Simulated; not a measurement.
# K2Au2S2, PBE: a self-consistent calculation at fixed positions

Program: an electronic-structure code (development build), plane waves with its own PAW datasets. The cell matches entry 1510204 of the Crystallography Open Database, at 0.985 times its volume per atom.

## Input

Lengths are in Å, energies in eV and positions fractional. Keys for the starting density, mixing and convergence are left out.

```yaml
crystal:
  lattice:
    - [3.136403, 3.905578, 0.0]
    - [3.136403, -3.905578, 0.0]
    - [0.0, 0.0, -6.487737]
  atoms:
    - { symbol: K, position: [0.373, 0.627, 0.75] }
    - { symbol: K, position: [0.627, 0.373, 0.25] }
    - { symbol: Au, position: [0.0, 0.0, 0.0] }
    - { symbol: Au, position: [0.0, 0.0, 0.5] }
    - { symbol: S, position: [0.792, 0.208, 0.75] }
    - { symbol: S, position: [0.208, 0.792, 0.25] }
kpoints:
  mp_grid: { grid: [4, 4, 3], shift: [0.0, 0.0, 0.0] }
magnetization:
  spin_polarized: false
scf:
  occupations: { method: fermi_dirac }
  lower_state_search: "off"
hamiltonian:
  pseudopotentials: { kind: paw }
  xc: pbe
basis:
  ecutwfc: 420
```

## Result

- Free energy: -31182.8881 eV per cell, -5197.1480 eV per atom (its zero depends on the PAW datasets)
- Energy extrapolated to zero smearing: -31182.8881 eV per cell
- Valence electrons: 68
- k-points at the start of the run: 14
- Spin: not polarised

Electrons near each atom are the smooth valence density's integral over a sphere (radii in Å: K 1.40, Au 1.40, S 1.32). The spheres may overlap, only waves up to 11 Å⁻¹ are summed, and the values aren't ionic charges.

| Atom | Electrons |
|---|---|
| K 1 | 7.84 |
| K 2 | 7.84 |
| Au 3 | 17.99 |
| Au 4 | 17.99 |
| S 5 | 5.51 |
| S 6 | 5.51 |

Long-wave Fourier components of the smooth valence density, as its integral over the cell times exp(-iG·r), in electrons:

| h k l | d, Å | Re | Im |
|---|---|---|---|
| 1 0 0 | 4.891 | 24.1 | 0.00 |
| 0 1 0 | 4.891 | 24.1 | 0.00 |
| 1 -1 0 | 3.906 | 21.3 | 0.00 |
| 0 1 1 | 3.905 | -1.56 | 0.00 |
| 0 1 -1 | 3.905 | 1.56 | 0.00 |
| 1 0 1 | 3.905 | 1.56 | 0.00 |
| 1 0 -1 | 3.905 | -1.56 | 0.00 |
| 1 -1 1 | 3.346 | -14.1 | 0.00 |
| 1 -1 -1 | 3.346 | 14.1 | 0.00 |
| 0 0 2 | 3.244 | 8.05 | 0.00 |
| 1 1 0 | 3.136 | 40.1 | 0.00 |
| 0 1 2 | 2.703 | 26.5 | 0.00 |
| 0 1 -2 | 2.703 | 26.5 | 0.00 |
| 1 0 2 | 2.703 | 26.5 | 0.00 |

This state isn't known to be the ground state.
